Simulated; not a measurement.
# S4In2Zn, PBE0: a self-consistent calculation at fixed positions

Program: an electronic-structure code (development build), plane waves with its own PAW datasets. The cell is a known structure type with other elements put in, then strained and with its atoms displaced. It was generated, and needn't be a real material.

## Input

Lengths are in Å, energies in eV and positions fractional. Keys for the starting density, mixing and convergence are left out.

```yaml
crystal:
  lattice:
    - [0.010536, 5.751984, -0.034093]
    - [5.588518, 0.010536, 0.010354]
    - [2.789175, 2.915347, -5.583394]
  atoms:
    - { symbol: S, position: [0.358299, 0.361322, 0.753028] }
    - { symbol: S, position: [0.623736, 0.094409, 0.233729] }
    - { symbol: S, position: [0.884573, 0.867954, 0.761498] }
    - { symbol: S, position: [0.099297, 0.634054, 0.252516] }
    - { symbol: In, position: [0.774765, 0.22115, 0.478632] }
    - { symbol: Zn, position: [0.0088, 0.997735, 0.998021] }
    - { symbol: In, position: [0.520711, 0.473205, 0.013088] }
kpoints:
  mp_grid: { grid: [2, 2, 2], shift: [0, 0, 0] }
magnetization:
  spin_polarized: false
scf:
  occupations: { method: gaussian, width: 0.106 }
hamiltonian:
  pseudopotentials: { kind: paw }
  xc: pbe0
basis:
  ecutwfc: 420
```

## Result

The hybrid ran on the mesh above. Its free energy and density were then corrected to a 4×4×3 mesh, by adding the change that a PBE run showed between the two meshes.

- Free energy: -18136.7158 eV per cell, -2590.9594 eV per atom (its zero depends on the PAW datasets)
- Valence electrons: 62
- k-points at the start of the run: 8
- Spin: not polarised

Electrons near each atom are the smooth valence density's integral over a sphere (radii in Å: S 1.32, In 1.40, Zn 1.40). The spheres may overlap, only waves up to 11 Å⁻¹ are summed, and the values aren't ionic charges.

| Atom | Electrons |
|---|---|
| S 1 | 5.29 |
| S 2 | 5.44 |
| S 3 | 5.38 |
| S 4 | 5.35 |
| In 5 | 11.44 |
| Zn 6 | 11.42 |
| In 7 | 11.47 |

Long-wave Fourier components of the smooth valence density, as its integral over the cell times exp(-iG·r), in electrons:

| h k l | d, Å | Re | Im |
|---|---|---|---|
| 0 0 1 | 5.571 | 11.4 | -2.07 |
| 1 0 1 | 5.136 | 0.87 | -7.97 |
| 1 0 0 | 5.086 | 2.67 | 10.8 |
| 0 1 0 | 5.003 | 2.84 | -10.8 |
| 0 1 1 | 4.988 | -1.45 | 8.30 |
| 1 1 1 | 4.016 | 9.37 | -0.98 |
| 1 -1 0 | 4.001 | 9.57 | -0.79 |
| 1 -1 1 | 3.267 | 24.3 | 7.04 |
| 1 1 2 | 3.267 | 25.9 | -10.7 |
| 1 1 0 | 3.249 | 23.3 | 12.2 |
| 1 -1 -1 | 3.233 | 23.5 | -17.8 |
| 1 0 2 | 3.137 | -0.05 | 10.3 |
| 1 0 -1 | 3.103 | -2.17 | -7.19 |
| 0 1 -1 | 3.099 | 0.56 | 5.87 |

This state isn't known to be the ground state.
